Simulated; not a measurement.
# Ba2Ti2O6Y2Sn4Au2, PBE: a self-consistent calculation at fixed positions

Program: an electronic-structure code (development build), plane waves with its own PAW datasets. The cell is a stack of two films. It was generated, and needn't be a real material.

## Input

Lengths are in Å, energies in eV and positions fractional. Keys for the starting density, mixing and convergence are left out.

```yaml
crystal:
  lattice:
    - [4.140476, 0.033676, -0.042452]
    - [0.033549, 4.147497, 0.003029]
    - [-0.202066, 0.014472, 19.828819]
  atoms:
    - { symbol: Ba, position: [0.467414, 0.246899, 0.158466] }
    - { symbol: Ba, position: [0.47237, 0.235003, 0.365509] }
    - { symbol: Ti, position: [0.979447, 0.743126, 0.061828] }
    - { symbol: Ti, position: [0.946673, 0.72995, 0.269097] }
    - { symbol: O, position: [0.894497, 0.237227, 0.038771] }
    - { symbol: O, position: [0.873946, 0.237695, 0.243064] }
    - { symbol: O, position: [0.990593, 0.74702, 0.158843] }
    - { symbol: O, position: [0.02467, 0.743151, 0.368633] }
    - { symbol: O, position: [0.455258, 0.739736, 0.066378] }
    - { symbol: O, position: [0.461009, 0.755733, 0.265416] }
    - { symbol: "Y", position: [0.023856, 0.121736, 0.786558] }
    - { symbol: "Y", position: [0.51632, 0.62536, 0.52631] }
    - { symbol: Sn, position: [0.55265, 0.141118, 0.656491] }
    - { symbol: Sn, position: [0.038807, 0.641631, 0.657434] }
    - { symbol: Sn, position: [0.538099, 0.632139, 0.850459] }
    - { symbol: Sn, position: [0.034455, 0.155903, 0.466865] }
    - { symbol: Au, position: [0.528848, 0.156371, 0.937829] }
    - { symbol: Au, position: [0.052678, 0.628558, 0.934262] }
kpoints:
  mp_grid: { grid: [4, 4, 1], shift: [0.0, 0.0, 0.0] }
magnetization:
  spin_polarized: false
scf:
  occupations: { method: fermi_dirac }
  lower_state_search: "off"
hamiltonian:
  pseudopotentials: { kind: paw }
  xc: pbe
basis:
  ecutwfc: 420
```

## Result

- Free energy: -78406.8995 eV per cell, -4355.9389 eV per atom (its zero depends on the PAW datasets)
- Energy extrapolated to zero smearing: -78406.7847 eV per cell
- Valence electrons: 196
- k-points at the start of the run: 10
- Spin: not polarised

Electrons near each atom are the smooth valence density's integral over a sphere (radii in Å: Ba 1.40, Ti 1.40, O 0.95, Y 1.40, Sn 1.40, Au 1.40). The spheres may overlap, only waves up to 11 Å⁻¹ are summed, and the values aren't ionic charges.

| Atom | Electrons |
|---|---|
| Ba 1 | 7.46 |
| Ba 2 | 7.52 |
| Ti 3 | 11.26 |
| Ti 4 | 11.13 |
| O 5 | 5.54 |
| O 6 | 5.63 |
| O 7 | 5.64 |
| O 8 | 5.57 |
| O 9 | 5.61 |
| O 10 | 5.63 |
| Y 11 | 8.83 |
| Y 12 | 8.88 |
| Sn 13 | 12.34 |
| Sn 14 | 12.33 |
| Sn 15 | 12.48 |
| Sn 16 | 12.43 |
| Au 17 | 17.81 |
| Au 18 | 17.95 |

Long-wave Fourier components of the smooth valence density, as its integral over the cell times exp(-iG·r), in electrons:

| h k l | d, Å | Re | Im |
|---|---|---|---|
| 0 0 1 | 19.826 | 24.3 | 1.42 |
| 0 0 2 | 9.913 | 10.4 | 10.3 |
| 0 0 3 | 6.609 | 13.1 | 22.4 |
| 0 0 4 | 4.956 | -4.90 | 19.5 |
| 0 1 0 | 4.147 | -3.51 | 14.6 |
| 1 0 0 | 4.139 | 14.0 | 4.25 |
| 1 0 -1 | 4.069 | -3.50 | 16.5 |
| 0 1 1 | 4.061 | 3.15 | 8.04 |
| 0 1 -1 | 4.058 | -14.5 | 14.2 |
| 1 0 1 | 4.036 | 1.80 | -9.24 |
| 0 0 5 | 3.965 | -22.1 | -19.5 |
| 1 0 -2 | 3.848 | -5.27 | -1.13 |
| 0 1 2 | 3.828 | 2.18 | -7.41 |
| 0 1 -2 | 3.824 | -6.92 | -3.79 |

This state isn't known to be the ground state.
